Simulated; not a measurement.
# S8Cu4Bi4, LDA: a self-consistent calculation at fixed positions

Program: an electronic-structure code (development build), plane waves with its own PAW datasets. The cell is a crystal's, with a point defect. It was generated, and needn't be a real material.

## Input

Lengths are in Å, energies in eV and positions fractional. Keys for the starting density, mixing and convergence are left out.

```yaml
crystal:
  lattice:
    - [6.13791, 0.017036, 0.029173]
    - [0.010871, 3.9227, -0.00916]
    - [0.068993, -0.033947, 14.783763]
  atoms:
    - { symbol: S, position: [0.743009, 0.719942, 0.181397] }
    - { symbol: Cu, position: [0.750438, 0.248951, 0.700063] }
    - { symbol: Cu, position: [0.254366, 0.767389, 0.318509] }
    - { symbol: Cu, position: [0.261451, 0.205756, 0.839928] }
    - { symbol: Bi, position: [0.245143, 0.234641, 0.048902] }
    - { symbol: Bi, position: [0.243235, 0.771609, 0.570024] }
    - { symbol: Bi, position: [0.751785, 0.27047, 0.448298] }
    - { symbol: Bi, position: [0.75335, 0.722729, 0.930834] }
    - { symbol: S, position: [0.681266, 0.251701, 0.088216] }
    - { symbol: S, position: [0.840439, 0.755192, 0.615512] }
    - { symbol: S, position: [0.136324, 0.260581, 0.400363] }
    - { symbol: S, position: [0.373374, 0.74264, 0.912712] }
    - { symbol: S, position: [0.127579, 0.709213, 0.179425] }
    - { symbol: Cu, position: [0.354331, 0.257074, 0.673517] }
    - { symbol: S, position: [0.626045, 0.755394, 0.310674] }
    - { symbol: S, position: [0.856577, 0.270949, 0.827572] }
kpoints:
  mp_grid: { grid: [3, 5, 2], shift: [0.5, 0.0, 0.5] }
magnetization:
  spin_polarized: false
scf:
  occupations: { method: fermi_dirac }
  lower_state_search: "off"
hamiltonian:
  pseudopotentials: { kind: paw }
  xc: lda
basis:
  ecutwfc: 420
```

## Result

- Free energy: -81520.0356 eV per cell, -5095.0022 eV per atom (its zero depends on the PAW datasets)
- Energy extrapolated to zero smearing: -81519.9112 eV per cell
- Valence electrons: 184
- k-points at the start of the run: 15
- Spin: not polarised

Electrons near each atom are the smooth valence density's integral over a sphere (radii in Å: S 1.32, Cu 1.40, Bi 1.40). The spheres may overlap, only waves up to 11 Å⁻¹ are summed, and the values aren't ionic charges.

| Atom | Electrons |
|---|---|
| S 1 | 5.41 |
| Cu 2 | 18.88 |
| Cu 3 | 18.69 |
| Cu 4 | 18.52 |
| Bi 5 | 12.70 |
| Bi 6 | 12.87 |
| Bi 7 | 12.73 |
| Bi 8 | 12.95 |
| S 9 | 5.23 |
| S 10 | 5.26 |
| S 11 | 5.31 |
| S 12 | 5.50 |
| S 13 | 5.28 |
| Cu 14 | 18.49 |
| S 15 | 5.42 |
| S 16 | 5.65 |

Long-wave Fourier components of the smooth valence density, as the integral over the cell of the density times exp(-iG·r), in electrons:

| h k l | d, Å | Re | Im |
|---|---|---|---|
| 0 0 1 | 14.783 | -5.86 | 26.2 |
| 0 0 2 | 7.392 | -12.7 | 4.52 |
| 1 0 0 | 6.138 | -7.95 | -21.7 |
| 1 0 1 | 5.688 | -5.57 | -8.15 |
| 1 0 -1 | 5.650 | 4.34 | 7.42 |
| 0 0 3 | 4.928 | 25.1 | 1.11 |
| 1 0 2 | 4.744 | 10.8 | 10.9 |
| 1 0 -2 | 4.700 | -0.05 | 2.95 |
| 0 1 0 | 3.923 | 2.63 | -24.7 |
| 1 0 3 | 3.860 | 0.74 | -7.28 |
| 1 0 -3 | 3.825 | -27.5 | -4.86 |
| 0 1 -1 | 3.796 | -46.4 | -5.14 |
| 0 1 1 | 3.787 | 47.0 | 0.06 |
| 0 0 4 | 3.696 | -23.1 | 3.59 |

This state isn't known to be the ground state.
